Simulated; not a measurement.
# CH4, BLYP: a self-consistent calculation at fixed positions

Program: an electronic-structure code (development build), plane waves with its own PAW datasets. The system is an isolated atom, molecule or cluster in a periodic box.

## Input

Lengths are in Å, energies in eV and positions fractional. Keys for the starting density, mixing and convergence are left out.

```yaml
crystal:
  lattice:
    - [12.897444, 0.0, 0.0]
    - [0.0, 12.979754, 0.0]
    - [0.0, 0.0, 12.624636]
  atoms:
    - { symbol: C, position: [0.482609118, 0.512508414, 0.511476492] }
    - { symbol: H, position: [0.475559511, 0.426604158, 0.547873717] }
    - { symbol: H, position: [0.47424463, 0.573395842, 0.561395908] }
    - { symbol: H, position: [0.570673307, 0.510793411, 0.473820679] }
    - { symbol: H, position: [0.429326693, 0.514495249, 0.438604092] }
kpoints:
  mp_grid: { grid: [1, 1, 1], shift: [0.0, 0.0, 0.0] }
magnetization:
  spin_polarized: false
scf:
  occupations: { method: gaussian, width: 0.0118 }
  lower_state_search: "off"
hamiltonian:
  pseudopotentials: { kind: paw }
  xc: blyp
basis:
  ecutwfc: 420
```

## Result

- Free energy: -316.1333 eV per cell, -63.2267 eV per atom (its zero depends on the PAW datasets)
- Energy extrapolated to zero smearing: -316.1333 eV per cell
- Valence electrons: 8
- k-points at the start of the run: 1
- Spin: not polarised

Electrons near each atom are the smooth valence density's integral over a sphere (radii in Å: C 1.06, H 0.66). The spheres may overlap, only waves up to 11 Å⁻¹ are summed, and the values aren't ionic charges.

| Atom | Electrons |
|---|---|
| C 1 | 4.35 |
| H 2 | 0.75 |
| H 3 | 0.97 |
| H 4 | 0.73 |
| H 5 | 0.81 |

Long-wave Fourier components of the smooth valence density, as its integral over the cell times exp(-iG·r), in electrons:

| h k l | d, Å | Re | Im |
|---|---|---|---|
| 0 1 0 | 12.980 | -7.57 | 0.46 |
| 1 0 0 | 12.897 | -7.55 | -0.73 |
| 0 0 1 | 12.625 | -7.57 | 0.41 |
| 1 1 0 | 9.149 | 7.19 | 0.25 |
| 1 -1 0 | 9.149 | 7.10 | 1.10 |
| 0 1 1 | 9.050 | 7.17 | -0.77 |
| 0 1 -1 | 9.050 | 7.18 | -0.09 |
| 1 0 1 | 9.022 | 7.19 | 0.23 |
| 1 0 -1 | 9.022 | 7.10 | 1.10 |
| 1 1 1 | 7.408 | -6.84 | 0.14 |
| 1 1 -1 | 7.408 | -6.78 | -0.58 |
| 1 -1 1 | 7.408 | -6.78 | -0.66 |
| 1 -1 -1 | 7.408 | -6.69 | -1.39 |
| 0 2 0 | 6.490 | 6.44 | -0.84 |

This state isn't known to be the ground state.
